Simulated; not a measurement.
# CuF3, PBE +U: a self-consistent calculation at fixed positions

Program: an electronic-structure code (development build), plane waves with its own PAW datasets. The cell is a known structure type with other elements put in, at an estimated volume. It was generated, and needn't be a real material.

## Input

Lengths are in Å, energies in eV and positions fractional. Keys for the starting density, mixing and convergence are left out.

```yaml
crystal:
  lattice:
    - [3.71933377, 0.0, 0.0]
    - [0.0, 3.71933377, 0.0]
    - [0.0, 0.0, 3.71933377]
  atoms:
    - { symbol: Cu, position: [0.0, 0.0, 0.0], spin: 2.0 }
    - { symbol: F, position: [0.5, 0.0, 0.0] }
    - { symbol: F, position: [0.0, 0.5, 0.0] }
    - { symbol: F, position: [0.0, 0.0, 0.5] }
kpoints:
  mp_grid: { grid: [5, 5, 5], shift: [0.5, 0.5, 0.5] }
magnetization:
  spin_polarized: true
scf:
  occupations: { method: fermi_dirac, width: 0.0706 }
hamiltonian:
  pseudopotentials: { kind: paw }
  xc: pbe
  hubbard:
    projectors: all-electron-ortho-atomic
    sites: [{ species: Cu, l: d, u_eff: 5.13 }]
basis:
  ecutwfc: 420
```

## Result

- Free energy: -9045.2082 eV per cell, -2261.3020 eV per atom (its zero depends on the PAW datasets)
- Energy extrapolated to zero smearing: -9045.2004 eV per cell
- Valence electrons: 40
- k-points at the start of the run: 10
- Spin: collinear, with every site's spin moment under 0.01 μB

Electrons near each atom are the smooth valence density's integral over a sphere (radii in Å: Cu 1.40, F 0.96). The spheres may overlap, only waves up to 11 Å⁻¹ are summed, and the values aren't ionic charges.

| Atom | Electrons |
|---|---|
| Cu 1 | 19.92 |
| F 2 | 6.68 |
| F 3 | 6.68 |
| F 4 | 6.68 |

Eigenvalues of the Hubbard occupation matrices (spin up; spin down):

- Cu 1 3d: 0.77 0.77 0.99 0.99 0.99; 0.77 0.77 0.99 0.99 0.99

Long-wave Fourier components of the smooth valence density, as its integral over the cell times exp(-iG·r), in electrons:

| h k l | d, Å | Re | Im |
|---|---|---|---|
| 0 0 1 | 3.719 | 21.4 | 0.00 |
| 0 1 0 | 3.719 | 21.4 | 0.00 |
| 1 0 0 | 3.719 | 21.4 | 0.00 |
| 0 1 1 | 2.630 | 8.38 | 0.00 |
| 0 1 -1 | 2.630 | 8.38 | 0.00 |
| 1 0 1 | 2.630 | 8.38 | 0.00 |
| 1 0 -1 | 2.630 | 8.38 | 0.00 |
| 1 1 0 | 2.630 | 8.38 | 0.00 |
| 1 -1 0 | 2.630 | 8.38 | 0.00 |
| 1 1 1 | 2.147 | -0.82 | 0.00 |
| 1 1 -1 | 2.147 | -0.82 | 0.00 |
| 1 -1 1 | 2.147 | -0.82 | 0.00 |
| 1 -1 -1 | 2.147 | -0.82 | 0.00 |
| 0 0 2 | 1.860 | 21.6 | 0.00 |

This state isn't known to be the ground state.
